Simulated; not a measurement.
# Rb2AuAgBe2Se6, a composed functional: a self-consistent calculation at fixed positions

Program: an electronic-structure code (development build), plane waves with its own PAW datasets. The cell is a crystal's, with a point defect. It was generated, and needn't be a real material.

## Input

Lengths are in Å, energies in eV and positions fractional. Keys for the starting density, mixing and convergence are left out.

```yaml
crystal:
  lattice:
    - [6.125563, 3.594295, -0.062965]
    - [6.141789, -3.622004, 0.125999]
    - [-1.969908, -3.414101, -7.256337]
  atoms:
    - { symbol: Rb, position: [0.046615, 0.293238, 0.774443] }
    - { symbol: Rb, position: [0.927521, 0.733931, 0.218487] }
    - { symbol: Au, position: [0.222783, 0.76103, 0.016301] }
    - { symbol: Ag, position: [0.766437, 0.246846, 0.00607] }
    - { symbol: Be, position: [0.373383, 0.040491, 0.362446] }
    - { symbol: Be, position: [0.600296, 0.958254, 0.642514] }
    - { symbol: Se, position: [0.441789, 0.220193, 0.179507] }
    - { symbol: Se, position: [0.572083, 0.765216, 0.823332] }
    - { symbol: Se, position: [0.018722, 0.806302, 0.665129] }
    - { symbol: Se, position: [0.509507, 0.676189, 0.32712] }
    - { symbol: Se, position: [0.019589, 0.193116, 0.34191] }
    - { symbol: Se, position: [0.495219, 0.320245, 0.683108] }
kpoints:
  mp_grid: { grid: [3, 3, 3], shift: [0.5, 0.5, 0.5] }
magnetization:
  spin_polarized: false
scf:
  occupations: { method: cold, width: 0.0324 }
  lower_state_search: "off"
hamiltonian:
  pseudopotentials: { kind: paw }
  xc: { exchange: slater, correlation: pbe }
basis:
  ecutwfc: 420
```

## Result

- Free energy: -58673.9321 eV per cell, -4889.4943 eV per atom (its zero depends on the PAW datasets)
- Energy extrapolated to zero smearing: -58673.9318 eV per cell
- Valence electrons: 156
- k-points at the start of the run: 14
- Spin: not polarised

Electrons near each atom are the smooth valence density's integral over a sphere (radii in Å: Rb 1.40, Au 1.40, Ag 1.40, Be 1.31, Se 1.40). The spheres may overlap, only waves up to 11 Å⁻¹ are summed, and the values aren't ionic charges.

| Atom | Electrons |
|---|---|
| Rb 1 | 7.45 |
| Rb 2 | 7.46 |
| Au 3 | 17.75 |
| Ag 4 | 18.00 |
| Be 5 | 1.94 |
| Be 6 | 1.76 |
| Se 7 | 14.73 |
| Se 8 | 14.78 |
| Se 9 | 14.69 |
| Se 10 | 14.87 |
| Se 11 | 14.89 |
| Se 12 | 14.80 |

Long-wave Fourier components of the smooth valence density, as its integral over the cell times exp(-iG·r), in electrons:

| h k l | d, Å | Re | Im |
|---|---|---|---|
| 0 0 1 | 7.333 | 19.9 | -1.71 |
| 0 1 0 | 6.061 | 3.13 | -0.08 |
| 1 1 0 | 5.915 | 29.5 | -1.15 |
| 1 0 -1 | 5.898 | 0.71 | 2.71 |
| 1 0 0 | 5.514 | -10.8 | -0.51 |
| 1 1 -1 | 5.348 | 29.4 | 1.66 |
| 0 1 1 | 5.323 | -9.66 | -2.22 |
| 0 1 -1 | 4.213 | 12.5 | 1.85 |
| 1 1 1 | 4.103 | 1.61 | 2.70 |
| 1 0 -2 | 4.023 | 21.1 | 2.13 |
| 1 0 1 | 3.671 | -11.3 | 3.29 |
| 0 0 2 | 3.667 | -23.2 | -2.49 |
| 1 -1 -1 | 3.604 | -39.0 | -1.39 |
| 1 1 -2 | 3.568 | -26.4 | 4.03 |

This state isn't known to be the ground state.
